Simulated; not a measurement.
# Pr2Cr2O8, a composed functional: a self-consistent calculation at fixed positions

Program: an electronic-structure code (development build), plane waves with its own PAW datasets. The cell is strained, with displaced atoms. It was generated, and needn't be a real material.

## Input

Lengths are in Å, energies in eV and positions fractional. Keys for the starting density, mixing and convergence are left out.

```yaml
crystal:
  lattice:
    - [-3.584134, 3.641711, 3.243939]
    - [3.589089, -3.613019, 3.216819]
    - [3.620207, 3.649092, -3.211158]
  atoms:
    - { symbol: Pr, position: [0.991959, 0.995893, 0.995622] }
    - { symbol: Pr, position: [0.762944, 0.246301, 0.504295] }
    - { symbol: Cr, position: [0.506931, 0.497488, 0.011517] }
    - { symbol: Cr, position: [0.254567, 0.761369, 0.500172] }
    - { symbol: O, position: [0.510721, 0.31421, 0.179148] }
    - { symbol: O, position: [0.065838, 0.397533, 0.307334] }
    - { symbol: O, position: [0.140481, 0.317107, 0.810552] }
    - { symbol: O, position: [0.059032, 0.748532, 0.659467] }
    - { symbol: O, position: [0.255883, 0.954685, 0.310487] }
    - { symbol: O, position: [0.645192, 0.471554, 0.808139] }
    - { symbol: O, position: [0.626665, 0.933034, 0.694233] }
    - { symbol: O, position: [0.672798, 0.876397, 0.191744] }
kpoints:
  mp_grid: { grid: [4, 4, 4], shift: [0.5, 0.0, 0.5] }
magnetization:
  spin_polarized: false
scf:
  occupations: { method: fermi_dirac }
  lower_state_search: "off"
hamiltonian:
  pseudopotentials: { kind: paw }
  xc: { exchange: { slater: 0.26, rpbe: 0.74 }, correlation: pbe }
basis:
  ecutwfc: 420
```

## Result

- Free energy: -24991.9501 eV per cell, -2082.6625 eV per atom (its zero depends on the PAW datasets)
- Energy extrapolated to zero smearing: -24991.5218 eV per cell
- Valence electrons: 102
- k-points at the start of the run: 32
- Spin: not polarised

Electrons near each atom are the smooth valence density's integral over a sphere (radii in Å: Pr 1.40, Cr 1.40, O 0.95). The spheres may overlap, only waves up to 11 Å⁻¹ are summed, and the values aren't ionic charges.

| Atom | Electrons |
|---|---|
| Pr 1 | 10.46 |
| Pr 2 | 10.50 |
| Cr 3 | 15.42 |
| Cr 4 | 15.01 |
| O 5 | 5.68 |
| O 6 | 5.66 |
| O 7 | 5.65 |
| O 8 | 5.69 |
| O 9 | 5.63 |
| O 10 | 5.70 |
| O 11 | 5.65 |
| O 12 | 5.66 |

Long-wave Fourier components of the smooth valence density, as its integral over the cell times exp(-iG·r), in electrons:

| h k l | d, Å | Re | Im |
|---|---|---|---|
| 0 0 1 | 5.152 | -0.54 | -0.66 |
| 1 -1 0 | 5.101 | 0.01 | -0.19 |
| 1 0 0 | 4.857 | -3.97 | -2.10 |
| 0 1 0 | 4.815 | -1.56 | 1.41 |
| 0 1 -1 | 4.814 | -4.43 | -4.75 |
| 1 0 -1 | 4.808 | -4.64 | 3.28 |
| 1 -1 1 | 3.645 | 39.6 | 1.38 |
| 1 -1 -1 | 3.604 | 40.7 | -1.07 |
| 1 1 -1 | 3.230 | 2.07 | -0.10 |
| 1 0 1 | 2.925 | -12.5 | 11.6 |
| 0 1 1 | 2.905 | -10.8 | -11.7 |
| 2 -1 0 | 2.905 | -13.5 | 12.1 |
| 0 1 -2 | 2.905 | -11.0 | 10.5 |
| 1 0 -2 | 2.893 | -9.34 | -10.7 |

This state isn't known to be the ground state.
